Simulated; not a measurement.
# Cs2La2Zn2P6, r2SCAN: a self-consistent calculation at fixed positions

Program: an electronic-structure code (development build), plane waves with its own PAW datasets. The cell is a known structure type with other elements put in, at an estimated volume. It was generated, and needn't be a real material.

## Input

Lengths are in Å, energies in eV and positions fractional. Keys for the starting density, mixing and convergence are left out.

```yaml
crystal:
  lattice:
    - [4.024395, 0.0, 0.0]
    - [2.012198, -7.66616, 0.0]
    - [0.0, 0.0, -10.652024]
  atoms:
    - { symbol: Cs, position: [0.74432, 0.51136, 0.75] }
    - { symbol: Cs, position: [0.25568, 0.48864, 0.25] }
    - { symbol: La, position: [0.0, 0.0, 0.0] }
    - { symbol: La, position: [0.0, 0.0, 0.5] }
    - { symbol: Zn, position: [0.46003, 0.07994, 0.75] }
    - { symbol: Zn, position: [0.53997, 0.92006, 0.25] }
    - { symbol: P, position: [0.37728, 0.24544, 0.94361] }
    - { symbol: P, position: [0.62272, 0.75456, 0.44361] }
    - { symbol: P, position: [0.62272, 0.75456, 0.05639] }
    - { symbol: P, position: [0.37728, 0.24544, 0.55639] }
    - { symbol: P, position: [0.0588, 0.8824, 0.75] }
    - { symbol: P, position: [0.9412, 0.1176, 0.25] }
kpoints:
  mp_grid: { grid: [5, 3, 2], shift: [0.0, 0.0, 0.5] }
magnetization:
  spin_polarized: false
scf:
  occupations: { method: fermi_dirac, width: 0.099 }
  lower_state_search: "off"
hamiltonian:
  pseudopotentials: { kind: paw }
  xc: r2scan
basis:
  ecutwfc: 500
```

## Result

- Free energy: -35112.0278 eV per cell, -2926.0023 eV per atom (its zero depends on the PAW datasets)
- Energy extrapolated to zero smearing: -35111.8545 eV per cell
- Valence electrons: 94
- k-points at the start of the run: 8
- Spin: not polarised

Electrons near each atom are the smooth valence density's integral over a sphere (radii in Å: Cs 1.40, La 1.40, Zn 1.40, P 1.39). The spheres may overlap, only waves up to 11 Å⁻¹ are summed, and the values aren't ionic charges.

| Atom | Electrons |
|---|---|
| Cs 1 | 6.71 |
| Cs 2 | 6.71 |
| La 3 | 8.36 |
| La 4 | 8.36 |
| Zn 5 | 11.39 |
| Zn 6 | 11.39 |
| P 7 | 4.35 |
| P 8 | 4.35 |
| P 9 | 4.35 |
| P 10 | 4.35 |
| P 11 | 4.43 |
| P 12 | 4.43 |

Long-wave Fourier components of the smooth valence density, as its integral over the cell times exp(-iG·r), in electrons:

| h k l | d, Å | Re | Im |
|---|---|---|---|
| 0 1 0 | 7.666 | 30.1 | 0.00 |
| 0 1 1 | 6.222 | 9.64 | 0.00 |
| 0 1 -1 | 6.222 | -9.64 | 0.00 |
| 0 0 2 | 5.326 | -14.0 | 0.00 |
| 0 1 2 | 4.374 | 1.45 | 0.00 |
| 0 1 -2 | 4.374 | 1.45 | 0.00 |
| 1 0 0 | 3.893 | -10.0 | 0.00 |
| 1 1 0 | 3.893 | -10.0 | 0.00 |
| 0 2 0 | 3.833 | 19.8 | 0.00 |
| 1 0 1 | 3.656 | 0.53 | 0.00 |
| 1 0 -1 | 3.656 | -0.53 | 0.00 |
| 1 1 1 | 3.656 | -0.53 | 0.00 |
| 1 1 -1 | 3.656 | 0.53 | 0.00 |
| 0 2 1 | 3.607 | 12.0 | 0.00 |

This state isn't known to be the ground state.
